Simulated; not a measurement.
# Ga14Cs2, r2SCAN: a self-consistent calculation at fixed positions

Program: an electronic-structure code (development build), plane waves with its own PAW datasets. The cell matches entry 1525536 of the Crystallography Open Database, at 0.975 times its volume per atom.

## Input

Lengths are in Å, energies in eV and positions fractional. Keys for the starting density, mixing and convergence are left out.

```yaml
crystal:
  lattice:
    - [6.565204, 0.0, 0.0]
    - [-3.282602, 5.685636, 0.0]
    - [-3.282602, 1.895212, 9.601532]
  atoms:
    - { symbol: Ga, position: [0.4602, 0.5398, 0.3806] }
    - { symbol: Ga, position: [0.5398, 0.4602, 0.6194] }
    - { symbol: Ga, position: [0.2174, 0.7826, 0.2322] }
    - { symbol: Ga, position: [0.2174, 0.2026, 0.2322] }
    - { symbol: Ga, position: [0.7974, 0.7826, 0.2322] }
    - { symbol: Ga, position: [0.7826, 0.2174, 0.7678] }
    - { symbol: Ga, position: [0.2026, 0.2174, 0.7678] }
    - { symbol: Ga, position: [0.7826, 0.7974, 0.7678] }
    - { symbol: Ga, position: [0.8118, 0.1882, 0.0504] }
    - { symbol: Ga, position: [0.8118, 0.5732, 0.0504] }
    - { symbol: Ga, position: [0.4268, 0.1882, 0.0504] }
    - { symbol: Ga, position: [0.1882, 0.8118, 0.9496] }
    - { symbol: Ga, position: [0.5732, 0.8118, 0.9496] }
    - { symbol: Ga, position: [0.1882, 0.4268, 0.9496] }
    - { symbol: Cs, position: [0.8047, 0.1953, 0.4141] }
    - { symbol: Cs, position: [0.1953, 0.8047, 0.5859] }
kpoints:
  mp_grid: { grid: [3, 3, 2], shift: [0.5, 0.5, 0.0] }
magnetization:
  spin_polarized: false
scf:
  occupations: { method: fermi_dirac, width: 0.0922 }
  lower_state_search: "off"
hamiltonian:
  pseudopotentials: { kind: paw }
  xc: r2scan
basis:
  ecutwfc: 500
```

## Result

- Free energy: -64437.5834 eV per cell, -4027.3490 eV per atom (its zero depends on the PAW datasets)
- Energy extrapolated to zero smearing: -64437.5452 eV per cell
- Valence electrons: 200
- k-points at the start of the run: 8
- Spin: not polarised

Electrons near each atom are the smooth valence density's integral over a sphere (radii in Å: Ga 1.40, Cs 1.40). The spheres may overlap, only waves up to 11 Å⁻¹ are summed, and the values aren't ionic charges.

| Atom | Electrons |
|---|---|
| Ga 1 | 12.17 |
| Ga 2 | 12.17 |
| Ga 3 | 12.01 |
| Ga 4 | 12.00 |
| Ga 5 | 12.00 |
| Ga 6 | 12.01 |
| Ga 7 | 12.00 |
| Ga 8 | 12.00 |
| Ga 9 | 12.26 |
| Ga 10 | 12.25 |
| Ga 11 | 12.25 |
| Ga 12 | 12.26 |
| Ga 13 | 12.25 |
| Ga 14 | 12.25 |
| Cs 15 | 6.76 |
| Cs 16 | 6.76 |

Long-wave Fourier components of the smooth valence density, as its integral over the cell times exp(-iG·r), in electrons:

| h k l | d, Å | Re | Im |
|---|---|---|---|
| 0 0 1 | 9.601 | 47.5 | 0.00 |
| 0 1 0 | 5.578 | -5.23 | 0.00 |
| 1 0 0 | 5.578 | -5.23 | 0.00 |
| 1 -1 -1 | 5.578 | -5.22 | 0.00 |
| 0 1 1 | 5.288 | 22.1 | 0.00 |
| 1 0 -1 | 5.288 | 22.1 | 0.00 |
| 1 -1 0 | 5.288 | 22.1 | 0.00 |
| 0 0 2 | 4.801 | -4.62 | 0.00 |
| 0 1 -1 | 4.462 | 0.50 | 0.00 |
| 1 0 1 | 4.462 | 0.50 | 0.00 |
| 1 -1 -2 | 4.462 | 0.52 | 0.00 |
| 1 0 -2 | 4.047 | -26.7 | 0.00 |
| 1 -1 1 | 4.047 | -26.7 | 0.00 |
| 0 1 2 | 4.047 | -26.7 | 0.00 |

This state isn't known to be the ground state.
